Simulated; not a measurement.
# Ag2F8Au2, r2SCAN: a self-consistent calculation at fixed positions

Program: an electronic-structure code (development build), plane waves with its own PAW datasets. The cell is strained, with displaced atoms. It was generated, and needn't be a real material.

## Input

Lengths are in Å, energies in eV and positions fractional. Keys for the starting density, mixing and convergence are left out.

```yaml
crystal:
  lattice:
    - [-0.020437, 5.681378, -0.033545]
    - [5.807369, -0.020437, 0.092299]
    - [2.807267, 2.861799, -5.464391]
  atoms:
    - { symbol: Ag, position: [0.230215, 0.244698, 0.477529] }
    - { symbol: Ag, position: [0.754943, 0.737034, 0.488301] }
    - { symbol: F, position: [0.533337, 0.052808, 0.251033] }
    - { symbol: F, position: [0.073716, 0.227208, 0.221107] }
    - { symbol: F, position: [0.165659, 0.668635, 0.27536] }
    - { symbol: F, position: [0.709896, 0.52096, 0.238125] }
    - { symbol: F, position: [0.915155, 0.80709, 0.788601] }
    - { symbol: F, position: [0.443664, 0.921617, 0.775918] }
    - { symbol: F, position: [0.30155, 0.494167, 0.755682] }
    - { symbol: F, position: [0.765408, 0.299632, 0.741509] }
    - { symbol: Au, position: [0.517712, 0.013506, 0.961111] }
    - { symbol: Au, position: [0.009517, 0.508612, 0.005301] }
kpoints:
  mp_grid: { grid: [4, 4, 4], shift: [0.0, 0.0, 0.0] }
magnetization:
  spin_polarized: false
scf:
  occupations: { method: fermi_dirac, width: 0.0114 }
  lower_state_search: "off"
hamiltonian:
  pseudopotentials: { kind: paw }
  xc: r2scan
basis:
  ecutwfc: 500
```

## Result

- Free energy: -48002.2612 eV per cell, -4000.1884 eV per atom (its zero depends on the PAW datasets)
- Energy extrapolated to zero smearing: -48002.2612 eV per cell
- Valence electrons: 132
- k-points at the start of the run: 36
- Spin: not polarised

Electrons near each atom are the smooth valence density's integral over a sphere (radii in Å: Ag 1.40, F 0.96, Au 1.40). The spheres may overlap, only waves up to 11 Å⁻¹ are summed, and the values aren't ionic charges.

| Atom | Electrons |
|---|---|
| Ag 1 | 17.77 |
| Ag 2 | 17.75 |
| F 3 | 6.67 |
| F 4 | 6.76 |
| F 5 | 6.65 |
| F 6 | 6.83 |
| F 7 | 6.69 |
| F 8 | 6.86 |
| F 9 | 6.80 |
| F 10 | 6.81 |
| Au 11 | 18.56 |
| Au 12 | 18.72 |

Long-wave Fourier components of the smooth valence density, as the integral over the cell of the density times exp(-iG·r), in electrons:

| h k l | d, Å | Re | Im |
|---|---|---|---|
| 0 0 1 | 5.491 | 1.68 | -0.41 |
| 0 1 0 | 5.200 | -3.86 | 0.25 |
| 1 0 1 | 5.070 | -4.81 | -6.26 |
| 0 1 1 | 5.067 | -3.47 | 5.87 |
| 1 0 0 | 5.022 | 1.78 | 1.34 |
| 1 -1 0 | 4.074 | -10.0 | 0.02 |
| 1 1 1 | 4.046 | -8.98 | 12.0 |
| 1 -1 1 | 3.321 | -52.0 | -3.52 |
| 1 1 0 | 3.279 | -52.1 | 2.46 |
| 1 1 2 | 3.236 | -54.2 | -11.5 |
| 1 -1 -1 | 3.225 | -45.2 | 4.75 |
| 0 1 -1 | 3.142 | 6.04 | -5.09 |
| 1 0 2 | 3.094 | 7.45 | -5.79 |
| 1 0 -1 | 3.061 | 1.92 | 6.97 |

This state isn't known to be the ground state.
